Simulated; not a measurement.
# Ti2Pb2O6, r2SCAN +U: a self-consistent calculation at fixed positions

Program: an electronic-structure code (development build), plane waves with its own PAW datasets. The cell matches entry 1525905 of the Crystallography Open Database, at 1.028 times its volume per atom.

## Input

Lengths are in Å, energies in eV and positions fractional. Keys for the starting density, mixing and convergence are left out.

```yaml
crystal:
  lattice:
    - [3.93718914, 0.0, 0.0]
    - [0.0, 3.93718914, 0.0]
    - [0.0, 0.0, 8.38052255]
  atoms:
    - { symbol: Ti, position: [0.0, 0.0, 0.01685] }
    - { symbol: Ti, position: [0.0, 0.0, 0.51685] }
    - { symbol: Pb, position: [0.5, 0.5, 0.25] }
    - { symbol: Pb, position: [0.5, 0.5, 0.75] }
    - { symbol: O, position: [0.0, 0.0, 0.3044] }
    - { symbol: O, position: [0.0, 0.0, 0.8044] }
    - { symbol: O, position: [0.5, 0.0, 0.05615] }
    - { symbol: O, position: [0.5, 0.0, 0.55615] }
    - { symbol: O, position: [0.0, 0.5, 0.05615] }
    - { symbol: O, position: [0.0, 0.5, 0.55615] }
kpoints:
  mp_grid: { grid: [5, 5, 2], shift: [0.0, 0.0, 0.0] }
magnetization:
  spin_polarized: true
scf:
  occupations: { method: fermi_dirac, width: 0.0152 }
hamiltonian:
  pseudopotentials: { kind: paw }
  xc: r2scan
  hubbard:
    projectors: all-electron-ortho-atomic
    sites:
      - { species: Ti, l: d, u_eff: 4.23 }
      - { species: O, l: p, u_eff: 6.91 }
basis:
  ecutwfc: 500
```

## Result

- Free energy: -32248.6102 eV per cell, -3224.8610 eV per atom (its zero depends on the PAW datasets)
- Energy extrapolated to zero smearing: -32248.6102 eV per cell
- Valence electrons: 88
- k-points at the start of the run: 12
- Spin: collinear, with every site's spin moment under 0.01 μB

Electrons near each atom are the smooth valence density's integral over a sphere (radii in Å: Ti 1.40, Pb 1.40, O 0.95). The spheres may overlap, only waves up to 11 Å⁻¹ are summed, and the values aren't ionic charges.

| Atom | Electrons |
|---|---|
| Ti 1 | 11.59 |
| Ti 2 | 11.59 |
| Pb 3 | 11.73 |
| Pb 4 | 11.73 |
| O 5 | 5.84 |
| O 6 | 5.84 |
| O 7 | 5.85 |
| O 8 | 5.85 |
| O 9 | 5.85 |
| O 10 | 5.85 |

Long-wave Fourier components of the smooth valence density, as its integral over the cell times exp(-iG·r), in electrons:

| h k l | d, Å | Re | Im |
|---|---|---|---|
| 0 0 2 | 4.190 | 5.53 | -10.6 |
| 0 1 0 | 3.937 | 8.52 | 0.00 |
| 1 0 0 | 3.937 | 8.52 | 0.00 |
| 0 1 2 | 2.869 | 20.4 | 2.81 |
| 0 1 -2 | 2.869 | 20.4 | -2.81 |
| 1 0 2 | 2.869 | 20.4 | 2.81 |
| 1 0 -2 | 2.869 | 20.4 | -2.81 |
| 1 1 0 | 2.784 | 18.0 | 0.00 |
| 1 -1 0 | 2.784 | 18.0 | 0.00 |
| 1 1 2 | 2.319 | -17.3 | 12.2 |
| 1 1 -2 | 2.319 | -17.3 | -12.2 |
| 1 -1 2 | 2.319 | -17.3 | 12.2 |
| 1 -1 -2 | 2.319 | -17.3 | -12.2 |
| 0 0 4 | 2.095 | 21.8 | -23.8 |

This state isn't known to be the ground state.
